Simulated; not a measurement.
# Li4Te2O6, PBEsol: a self-consistent calculation at fixed positions

Program: an electronic-structure code (development build), plane waves with its own PAW datasets. The cell is disordered. It was generated, and needn't be a real material.

## Input

Lengths are in Å, energies in eV and positions fractional. Keys for the starting density, mixing and convergence are left out.

```yaml
crystal:
  lattice:
    - [6.394927, 0.513892, -0.029404]
    - [-0.216957, 6.71109, -0.504428]
    - [0.6371, -0.690106, 7.740776]
  atoms:
    - { symbol: Li, position: [0.96106, 0.984497, 0.403876] }
    - { symbol: Li, position: [0.748725, 0.280772, 0.762516] }
    - { symbol: Li, position: [0.336122, 0.669527, 0.493676] }
    - { symbol: Li, position: [0.465116, 0.04019, 0.267212] }
    - { symbol: Te, position: [0.838704, 0.372417, 0.190075] }
    - { symbol: Te, position: [0.272389, 0.082512, 0.866174] }
    - { symbol: O, position: [0.64716, 0.872037, 0.650454] }
    - { symbol: O, position: [0.701515, 0.680666, 0.969059] }
    - { symbol: O, position: [0.151427, 0.465191, 0.750946] }
    - { symbol: O, position: [0.970063, 0.784413, 0.735434] }
    - { symbol: O, position: [0.291283, 0.415406, 0.179367] }
    - { symbol: O, position: [0.070928, 0.750178, 0.023109] }
kpoints:
  mp_grid: { grid: [3, 3, 3], shift: [0.5, 0.0, 0.5] }
magnetization:
  spin_polarized: false
scf:
  occupations: { method: methfessel_paxton, width: 0.0215 }
  lower_state_search: "off"
hamiltonian:
  pseudopotentials: { kind: paw }
  xc: pbesol
basis:
  ecutwfc: 420
```

## Result

- Free energy: -17953.4767 eV per cell, -1496.1231 eV per atom (its zero depends on the PAW datasets)
- Energy extrapolated to zero smearing: -17953.4767 eV per cell
- Valence electrons: 80
- k-points at the start of the run: 14
- Spin: not polarised

Electrons near each atom are the smooth valence density's integral over a sphere (radii in Å: Li 1.40, Te 1.40, O 0.95). The spheres may overlap, only waves up to 11 Å⁻¹ are summed, and the values aren't ionic charges.

| Atom | Electrons |
|---|---|
| Li 1 | 2.15 |
| Li 2 | 2.13 |
| Li 3 | 2.15 |
| Li 4 | 2.14 |
| Te 5 | 13.75 |
| Te 6 | 13.61 |
| O 7 | 5.21 |
| O 8 | 5.12 |
| O 9 | 5.16 |
| O 10 | 5.11 |
| O 11 | 5.20 |
| O 12 | 5.10 |

Long-wave Fourier components of the smooth valence density, as its integral over the cell times exp(-iG·r), in electrons:

| h k l | d, Å | Re | Im |
|---|---|---|---|
| 0 0 1 | 7.666 | 20.5 | 7.20 |
| 0 1 0 | 6.629 | -2.53 | -1.11 |
| 1 0 0 | 6.388 | 11.5 | -2.96 |
| 0 1 -1 | 5.495 | 8.93 | -19.9 |
| 1 0 1 | 5.110 | 16.0 | -5.70 |
| 1 1 0 | 4.746 | -12.9 | -5.47 |
| 1 0 -1 | 4.728 | -5.64 | -4.28 |
| 0 1 1 | 4.641 | -15.3 | 11.8 |
| 1 -1 0 | 4.467 | -2.62 | -9.05 |
| 1 -1 1 | 4.179 | 5.76 | -5.10 |
| 1 1 -1 | 4.153 | 0.11 | 4.48 |
| 1 1 1 | 3.927 | -11.4 | -20.6 |
| 0 0 2 | 3.833 | -15.8 | -3.21 |
| 1 -1 -1 | 3.603 | -1.81 | -25.1 |

This state isn't known to be the ground state.
